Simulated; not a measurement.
# Na2Sc2Se4, PBEsol: a self-consistent calculation at fixed positions

Program: an electronic-structure code (development build), plane waves with its own PAW datasets. The cell is a slab in vacuum. It was generated, and needn't be a real material.

## Input

Lengths are in Å, energies in eV and positions fractional. Keys for the starting density, mixing and convergence are left out.

```yaml
crystal:
  lattice:
    - [6.709742, 0.0, 0.0]
    - [-2.447583, -7.031908, 0.0]
    - [0.0, 0.0, 17.67844634]
  atoms:
    - { symbol: Na, position: [0.751572, 0.99492, 0.43700251] }
    - { symbol: Na, position: [0.233817, 0.993885, 0.56677478] }
    - { symbol: Sc, position: [0.230202, 0.488131, 0.43322522] }
    - { symbol: Sc, position: [0.741012, 0.502497, 0.56083178] }
    - { symbol: Se, position: [0.97489, 0.725328, 0.43626782] }
    - { symbol: Se, position: [0.439517, 0.704407, 0.56129392] }
    - { symbol: Se, position: [0.499795, 0.286017, 0.44038457] }
    - { symbol: Se, position: [0.971887, 0.294326, 0.55610791] }
kpoints:
  mp_grid: { grid: [3, 3, 1], shift: [0.0, 0.5, 0.0] }
magnetization:
  spin_polarized: false
scf:
  occupations: { method: fermi_dirac }
hamiltonian:
  pseudopotentials: { kind: paw }
  xc: pbesol
basis:
  ecutwfc: 420
```

## Result

- Free energy: -28877.5176 eV per cell, -3609.6897 eV per atom (its zero depends on the PAW datasets)
- Energy extrapolated to zero smearing: -28877.5154 eV per cell
- Valence electrons: 104
- k-points at the start of the run: 5
- Spin: not polarised

Electrons near each atom are the smooth valence density's integral over a sphere (radii in Å: Na 1.40, Sc 1.40, Se 1.40). The spheres may overlap, only waves up to 11 Å⁻¹ are summed, and the values aren't ionic charges.

| Atom | Electrons |
|---|---|
| Na 1 | 8.18 |
| Na 2 | 8.16 |
| Sc 3 | 9.27 |
| Sc 4 | 9.34 |
| Se 5 | 14.92 |
| Se 6 | 14.90 |
| Se 7 | 14.93 |
| Se 8 | 15.00 |

Long-wave Fourier components of the smooth valence density, as its integral over the cell times exp(-iG·r), in electrons:

| h k l | d, Å | Re | Im |
|---|---|---|---|
| 0 0 1 | 17.678 | -94.9 | -0.73 |
| 0 0 2 | 8.839 | 70.4 | 1.09 |
| 0 1 0 | 7.032 | -16.5 | 0.26 |
| 0 1 1 | 6.534 | 14.7 | -0.34 |
| 0 1 -1 | 6.534 | 15.4 | 0.49 |
| 1 0 0 | 6.337 | 2.10 | -0.46 |
| 1 0 1 | 5.965 | -0.47 | -0.55 |
| 1 0 -1 | 5.965 | -3.39 | 0.96 |
| 0 0 3 | 5.893 | -36.9 | -0.88 |
| 1 -1 0 | 5.738 | -3.36 | -1.17 |
| 0 1 2 | 5.503 | -10.6 | -0.02 |
| 0 1 -2 | 5.503 | -11.8 | -1.85 |
| 1 -1 1 | 5.458 | -4.77 | -2.50 |
| 1 -1 -1 | 5.458 | 11.0 | 4.38 |

This state isn't known to be the ground state.
